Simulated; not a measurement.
# SnGe3, PBE: a self-consistent calculation at fixed positions

Program: an electronic-structure code (development build), plane waves with its own PAW datasets. The cell is a crystal's, with a point defect. It was generated, and needn't be a real material.

## Input

Lengths are in Å, energies in eV and positions fractional. Keys for the starting density, mixing and convergence are left out.

```yaml
crystal:
  lattice:
    - [-2.872192, 0.023236, 3.019292]
    - [2.850051, 0.027664, 2.997151]
    - [0.004428, 5.7722, 0.0509]
  atoms:
    - { symbol: Sn, position: [0.006818, 0.99746, 0.994445] }
    - { symbol: Ge, position: [0.510475, 0.511679, 0.50801] }
    - { symbol: Ge, position: [0.002971, 0.496597, 0.243884] }
    - { symbol: Ge, position: [0.487402, 0.98166, 0.746327] }
kpoints:
  mp_grid: { grid: [4, 4, 3], shift: [0.0, 0.0, 0.5] }
magnetization:
  spin_polarized: false
scf:
  occupations: { method: fermi_dirac, width: 0.059 }
  lower_state_search: "off"
hamiltonian:
  pseudopotentials: { kind: paw }
  xc: pbe
basis:
  ecutwfc: 420
```

## Result

- Free energy: -18908.3770 eV per cell, -4727.0943 eV per atom (its zero depends on the PAW datasets)
- Energy extrapolated to zero smearing: -18908.3723 eV per cell
- Valence electrons: 56
- k-points at the start of the run: 26
- Spin: not polarised

Electrons near each atom are the smooth valence density's integral over a sphere (radii in Å: Sn 1.40, Ge 1.40). The spheres may overlap, only waves up to 11 Å⁻¹ are summed, and the values aren't ionic charges.

| Atom | Electrons |
|---|---|
| Sn 1 | 12.54 |
| Ge 2 | 12.98 |
| Ge 3 | 13.10 |
| Ge 4 | 13.16 |

Long-wave Fourier components of the smooth valence density, as its integral over the cell times exp(-iG·r), in electrons:

| h k l | d, Å | Re | Im |
|---|---|---|---|
| 0 0 1 | 5.772 | -0.45 | 1.03 |
| 1 0 0 | 4.162 | -0.97 | -0.80 |
| 0 1 0 | 4.130 | -1.07 | 2.03 |
| 1 0 1 | 3.393 | 20.5 | -21.9 |
| 0 1 1 | 3.380 | 17.2 | 19.8 |
| 1 0 -1 | 3.359 | 19.2 | 19.7 |
| 0 1 -1 | 3.338 | 19.9 | -20.9 |
| 1 1 0 | 3.008 | -1.45 | -3.44 |
| 0 0 2 | 2.886 | -1.61 | -1.56 |
| 1 -1 0 | 2.861 | -1.60 | 0.32 |
| 1 1 1 | 2.686 | 0.07 | 1.95 |
| 1 1 -1 | 2.649 | -3.53 | 0.22 |
| 1 -1 -1 | 2.565 | -1.92 | -1.15 |
| 1 -1 1 | 2.562 | -1.84 | 0.20 |

This state isn't known to be the ground state.
